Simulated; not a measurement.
# Ti2Cd2, HSE06: a self-consistent calculation at fixed positions

Program: an electronic-structure code (development build), plane waves with its own PAW datasets. The cell matches entry 1525204 of the Crystallography Open Database, at 1.032 times its volume per atom.

## Input

Lengths are in Å, energies in eV and positions fractional. Keys for the starting density, mixing and convergence are left out.

```yaml
crystal:
  lattice:
    - [2.934556, 0.0, 0.0]
    - [0.0, 2.934556, 0.0]
    - [0.0, 0.0, 9.048213]
  atoms:
    - { symbol: Ti, position: [0.0, 0.5, 0.608] }
    - { symbol: Ti, position: [0.5, 0.0, 0.392] }
    - { symbol: Cd, position: [0.0, 0.5, 0.13] }
    - { symbol: Cd, position: [0.5, 0.0, 0.87] }
kpoints:
  mp_grid: { grid: [4, 4, 1], shift: [0, 0, 0] }
magnetization:
  spin_polarized: false
scf:
  occupations: { method: fermi_dirac }
hamiltonian:
  pseudopotentials: { kind: paw }
  xc: hse06
basis:
  ecutwfc: 420
```

## Result

The hybrid ran on the mesh above. Its free energy and density were then corrected to a 6×6×2 mesh, by adding the change that a PBE run showed between the two meshes.

- Free energy: -21514.4988 eV per cell, -5378.6247 eV per atom (its zero depends on the PAW datasets)
- Valence electrons: 64
- k-points at the start of the run: 6
- Spin: not polarised

Electrons near each atom are the smooth valence density's integral over a sphere (radii in Å: Ti 1.40, Cd 1.40). The spheres may overlap, only waves up to 11 Å⁻¹ are summed, and the values aren't ionic charges.

| Atom | Electrons |
|---|---|
| Ti 1 | 10.75 |
| Ti 2 | 10.75 |
| Cd 3 | 18.82 |
| Cd 4 | 18.82 |

Long-wave Fourier components of the smooth valence density, as its integral over the cell times exp(-iG·r), in electrons:

| h k l | d, Å | Re | Im |
|---|---|---|---|
| 0 0 1 | 9.048 | 8.52 | 0.00 |
| 0 0 2 | 4.524 | 2.03 | 0.00 |
| 0 0 3 | 3.016 | -14.6 | 0.00 |
| 0 1 1 | 2.791 | 0.00 | 10.2 |
| 0 1 -1 | 2.791 | 0.00 | -10.2 |
| 1 0 1 | 2.791 | 0.00 | -10.2 |
| 1 0 -1 | 2.791 | 0.00 | 10.2 |
| 0 1 2 | 2.462 | 0.00 | 34.6 |
| 0 1 -2 | 2.462 | 0.00 | -34.6 |
| 1 0 2 | 2.462 | 0.00 | -34.6 |
| 1 0 -2 | 2.462 | 0.00 | 34.6 |
| 0 0 4 | 2.262 | -30.9 | 0.00 |
| 0 1 3 | 2.103 | 0.00 | 3.39 |
| 0 1 -3 | 2.103 | 0.00 | -3.39 |

This state isn't known to be the ground state.
